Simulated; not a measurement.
# Ba3Y3Na3, a composed functional: a self-consistent calculation at fixed positions

Program: an electronic-structure code (development build), plane waves with its own PAW datasets. The cell is a known structure type with other elements put in, then strained and with its atoms displaced. It was generated, and needn't be a real material.

## Input

Lengths are in Å, energies in eV and positions fractional. Keys for the starting density, mixing and convergence are left out.

```yaml
crystal:
  lattice:
    - [4.047385, 7.004279, 0.010813]
    - [-4.021661, 6.989427, 0.005605]
    - [0.003068, 0.005582, 4.758361]
  atoms:
    - { symbol: Ba, position: [0.57046, 0.425174, 0.473991] }
    - { symbol: Ba, position: [0.407634, 0.013077, 0.502763] }
    - { symbol: Ba, position: [0.008532, 0.572887, 0.491302] }
    - { symbol: "Y", position: [0.352682, 0.329783, 0.995053] }
    - { symbol: "Y", position: [0.67218, 0.65849, 0.988515] }
    - { symbol: Na, position: [0.240328, 0.771912, 0.02002] }
    - { symbol: Na, position: [0.762999, 0.980057, 0.985128] }
    - { symbol: Na, position: [0.997641, 0.231988, 0.982134] }
    - { symbol: "Y", position: [0.013938, 0.992625, 0.460956] }
kpoints:
  mp_grid: { grid: [2, 2, 2], shift: [0, 0, 0] }
magnetization:
  spin_polarized: false
scf:
  occupations: { method: fermi_dirac }
hamiltonian:
  pseudopotentials: { kind: paw }
  xc: { preset: r2scan0, exx: 0.364 }
basis:
  ecutwfc: 500
```

## Result

The hybrid ran on the mesh above. Its free energy and density were then corrected to a 3×3×4 mesh, by adding the change that an r2SCAN run showed between the two meshes.

- Free energy: -33927.2458 eV per cell, -3769.6940 eV per atom (its zero depends on the PAW datasets)
- Valence electrons: 90
- k-points at the start of the run: 8
- Spin: not polarised

Electrons near each atom are the smooth valence density's integral over a sphere (radii in Å: Ba 1.40, Y 1.40, Na 1.40). The spheres may overlap, only waves up to 11 Å⁻¹ are summed, and the values aren't ionic charges.

| Atom | Electrons |
|---|---|
| Ba 1 | 7.49 |
| Ba 2 | 7.48 |
| Ba 3 | 7.47 |
| Y 4 | 8.86 |
| Y 5 | 8.82 |
| Na 6 | 8.56 |
| Na 7 | 8.52 |
| Na 8 | 8.53 |
| Y 9 | 8.86 |

Long-wave Fourier components of the smooth valence density, as its integral over the cell times exp(-iG·r), in electrons:

| h k l | d, Å | Re | Im |
|---|---|---|---|
| 1 0 0 | 7.001 | 2.94 | -1.30 |
| 1 1 0 | 6.997 | 4.03 | -0.30 |
| 0 1 0 | 6.979 | 3.88 | 0.36 |
| 0 0 1 | 4.758 | 12.5 | -1.75 |
| 2 1 0 | 4.045 | 7.08 | -7.55 |
| 1 -1 0 | 4.035 | 9.50 | 1.36 |
| 1 2 0 | 4.032 | 7.16 | 3.85 |
| 1 0 1 | 3.940 | -3.08 | 1.40 |
| 1 1 1 | 3.939 | -0.17 | -3.50 |
| 0 1 1 | 3.932 | 1.08 | 0.51 |
| 0 1 -1 | 3.931 | -1.42 | 0.98 |
| 1 0 -1 | 3.931 | 0.22 | 2.80 |
| 1 1 -1 | 3.930 | -1.03 | 3.27 |
| 2 0 0 | 3.501 | 2.79 | 0.39 |

This state isn't known to be the ground state.
